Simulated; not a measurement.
# TaSe2, r2SCAN: a self-consistent calculation at fixed positions

Program: an electronic-structure code (development build), plane waves with its own PAW datasets. The cell is disordered. It was generated, and needn't be a real material.

## Input

Lengths are in Å, energies in eV and positions fractional. Keys for the starting density, mixing and convergence are left out.

```yaml
crystal:
  lattice:
    - [5.716745, -0.075875, -0.609099]
    - [-0.616782, 5.382146, -0.075233]
    - [0.751597, 0.442417, 4.399994]
  atoms:
    - { symbol: Ta, position: [0.359523, 0.427698, 0.939011] }
    - { symbol: Se, position: [0.832294, 0.295727, 0.432287] }
    - { symbol: Se, position: [0.910749, 0.859382, 0.959188] }
kpoints:
  mp_grid: { grid: [3, 4, 4], shift: [0.0, 0.0, 0.5] }
magnetization:
  spin_polarized: false
scf:
  occupations: { method: methfessel_paxton, width: 0.1062 }
  lower_state_search: "off"
hamiltonian:
  pseudopotentials: { kind: paw }
  xc: r2scan
basis:
  ecutwfc: 500
```

## Result

- Free energy: -20891.8624 eV per cell, -6963.9541 eV per atom (its zero depends on the PAW datasets)
- Energy extrapolated to zero smearing: -20891.8621 eV per cell
- Valence electrons: 45
- k-points at the start of the run: 24
- Spin: not polarised

Electrons near each atom are the smooth valence density's integral over a sphere (radii in Å: Ta 1.40, Se 1.40). The spheres may overlap, only waves up to 11 Å⁻¹ are summed, and the values aren't ionic charges.

| Atom | Electrons |
|---|---|
| Ta 1 | 10.43 |
| Se 2 | 14.54 |
| Se 3 | 14.53 |

Long-wave Fourier components of the smooth valence density, as the integral over the cell of the density times exp(-iG·r), in electrons:

| h k l | d, Å | Re | Im |
|---|---|---|---|
| 1 0 0 | 5.691 | 12.5 | 12.0 |
| 0 1 0 | 5.361 | -3.97 | -6.85 |
| 0 0 1 | 4.465 | 8.89 | 1.19 |
| 1 -1 0 | 4.181 | 7.43 | 2.35 |
| 1 1 0 | 3.672 | 11.8 | 10.8 |
| 1 0 1 | 3.639 | 4.88 | -10.5 |
| 0 1 1 | 3.562 | -1.73 | 17.1 |
| 1 0 -1 | 3.399 | -4.59 | -6.82 |
| 0 1 -1 | 3.313 | 9.76 | 14.9 |
| 1 -1 -1 | 3.061 | 24.2 | -12.3 |
| 1 -1 1 | 3.043 | 26.0 | 6.11 |
| 1 1 1 | 2.980 | -12.3 | 20.9 |
| 2 0 0 | 2.845 | -2.03 | 24.2 |
| 1 1 -1 | 2.712 | 3.72 | 23.4 |

This state isn't known to be the ground state.
